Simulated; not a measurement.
# Ge2BLi3, a composed functional: a self-consistent calculation at fixed positions

Program: an electronic-structure code (development build), plane waves with its own PAW datasets. The cell is a crystal's, with a point defect. It was generated, and needn't be a real material.

## Input

Lengths are in Å, energies in eV and positions fractional. Keys for the starting density, mixing and convergence are left out.

```yaml
crystal:
  lattice:
    - [4.514385, 0.050749, -0.036636]
    - [-2.213243, 3.916657, 0.040247]
    - [-2.292701, 1.323304, 6.223974]
  atoms:
    - { symbol: Ge, position: [0.384198, 0.561721, 0.23261] }
    - { symbol: Ge, position: [0.310805, 0.728191, 0.79409] }
    - { symbol: B, position: [0.121911, 0.804403, 0.399148] }
    - { symbol: Li, position: [0.882491, 0.143876, 0.489327] }
    - { symbol: Li, position: [0.725325, 0.273951, 0.107693] }
    - { symbol: Li, position: [0.054159, 0.091518, 0.981294] }
kpoints:
  mp_grid: { grid: [5, 5, 3], shift: [0.0, 0.5, 0.0] }
magnetization:
  spin_polarized: false
scf:
  occupations: { method: fermi_dirac }
  lower_state_search: "off"
hamiltonian:
  pseudopotentials: { kind: paw }
  xc:
    exchange: { pbe: { weight: 1.0, kappa: 0.675, mu: 0.2785 } }
    correlation: pbe
basis:
  ecutwfc: 420
```

## Result

- Free energy: -9409.8992 eV per cell, -1568.3165 eV per atom (its zero depends on the PAW datasets)
- Energy extrapolated to zero smearing: -9409.8675 eV per cell
- Valence electrons: 40
- k-points at the start of the run: 38
- Spin: not polarised

Electrons near each atom are the smooth valence density's integral over a sphere (radii in Å: Ge 1.40, B 1.15, Li 1.40). The spheres may overlap, only waves up to 11 Å⁻¹ are summed, and the values aren't ionic charges.

| Atom | Electrons |
|---|---|
| Ge 1 | 12.70 |
| Ge 2 | 12.67 |
| B 3 | 2.21 |
| Li 4 | 2.55 |
| Li 5 | 2.69 |
| Li 6 | 2.73 |

Long-wave Fourier components of the smooth valence density, as its integral over the cell times exp(-iG·r), in electrons:

| h k l | d, Å | Re | Im |
|---|---|---|---|
| 0 0 1 | 6.197 | 4.79 | -3.28 |
| 1 0 0 | 3.862 | -7.70 | -16.0 |
| 0 1 0 | 3.846 | -8.30 | 11.8 |
| 1 -1 -1 | 3.812 | -4.10 | 13.8 |
| 1 0 -1 | 3.651 | -5.99 | -6.63 |
| 0 1 1 | 3.643 | -8.13 | 9.29 |
| 1 -1 0 | 3.555 | -5.28 | 15.0 |
| 0 0 2 | 3.099 | -13.5 | 3.24 |
| 1 -1 -2 | 3.007 | 4.44 | -7.03 |
| 1 0 1 | 2.999 | 0.55 | 0.46 |
| 0 1 -1 | 2.989 | 4.42 | -6.50 |
| 1 0 -2 | 2.721 | 7.10 | 12.5 |
| 0 1 2 | 2.720 | 5.58 | -11.0 |
| 1 -1 1 | 2.658 | 2.12 | -8.69 |

This state isn't known to be the ground state.
